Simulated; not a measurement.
# KMn2Os2, PBEsol: a self-consistent calculation at fixed positions

Program: an electronic-structure code (development build), plane waves with its own PAW datasets. The cell is a known structure type with other elements put in, at an estimated volume. It was generated, and needn't be a real material.

## Input

Lengths are in Å, energies in eV and positions fractional. Keys for the starting density, mixing and convergence are left out.

```yaml
crystal:
  lattice:
    - [0.0, 3.952006, 0.0]
    - [3.952006, 0.0, 0.0]
    - [1.976003, 1.976003, -6.854291]
  atoms:
    - { symbol: K, position: [0.0, 0.0, 0.0] }
    - { symbol: Mn, position: [0.75, 0.25, 0.5] }
    - { symbol: Mn, position: [0.25, 0.75, 0.5] }
    - { symbol: Os, position: [0.3362, 0.3362, 0.3276] }
    - { symbol: Os, position: [0.6638, 0.6638, 0.6724] }
kpoints:
  mp_grid: { grid: [5, 5, 3], shift: [0.5, 0.5, 0.0] }
magnetization:
  spin_polarized: false
scf:
  occupations: { method: fermi_dirac }
  lower_state_search: "off"
hamiltonian:
  pseudopotentials: { kind: paw }
  xc: pbesol
basis:
  ecutwfc: 420
```

## Result

- Free energy: -31750.1074 eV per cell, -6350.0215 eV per atom (its zero depends on the PAW datasets)
- Energy extrapolated to zero smearing: -31749.9792 eV per cell
- Valence electrons: 71
- k-points at the start of the run: 24
- Spin: not polarised

Electrons near each atom are the smooth valence density's integral over a sphere (radii in Å: K 1.40, Mn 1.40, Os 1.40). The spheres may overlap, only waves up to 11 Å⁻¹ are summed, and the values aren't ionic charges.

| Atom | Electrons |
|---|---|
| K 1 | 7.84 |
| Mn 2 | 15.42 |
| Mn 3 | 15.42 |
| Os 4 | 15.04 |
| Os 5 | 15.04 |

Long-wave Fourier components of the smooth valence density, as its integral over the cell times exp(-iG·r), in electrons:

| h k l | d, Å | Re | Im |
|---|---|---|---|
| 0 0 1 | 6.854 | -33.3 | 0.00 |
| 0 1 0 | 3.797 | -5.30 | 0.00 |
| 0 1 1 | 3.797 | -5.30 | 0.00 |
| 1 0 0 | 3.797 | -5.30 | 0.00 |
| 1 0 1 | 3.797 | -5.30 | 0.00 |
| 0 0 2 | 3.427 | 16.6 | 0.00 |
| 0 1 2 | 2.989 | 22.9 | 0.00 |
| 0 1 -1 | 2.989 | 22.9 | 0.00 |
| 1 0 2 | 2.989 | 22.9 | 0.00 |
| 1 0 -1 | 2.989 | 22.9 | 0.00 |
| 1 1 1 | 2.795 | 1.67 | 0.00 |
| 1 -1 0 | 2.795 | 1.67 | 0.00 |
| 1 1 0 | 2.588 | 15.8 | 0.00 |
| 1 1 2 | 2.588 | 15.8 | 0.00 |

This state isn't known to be the ground state.
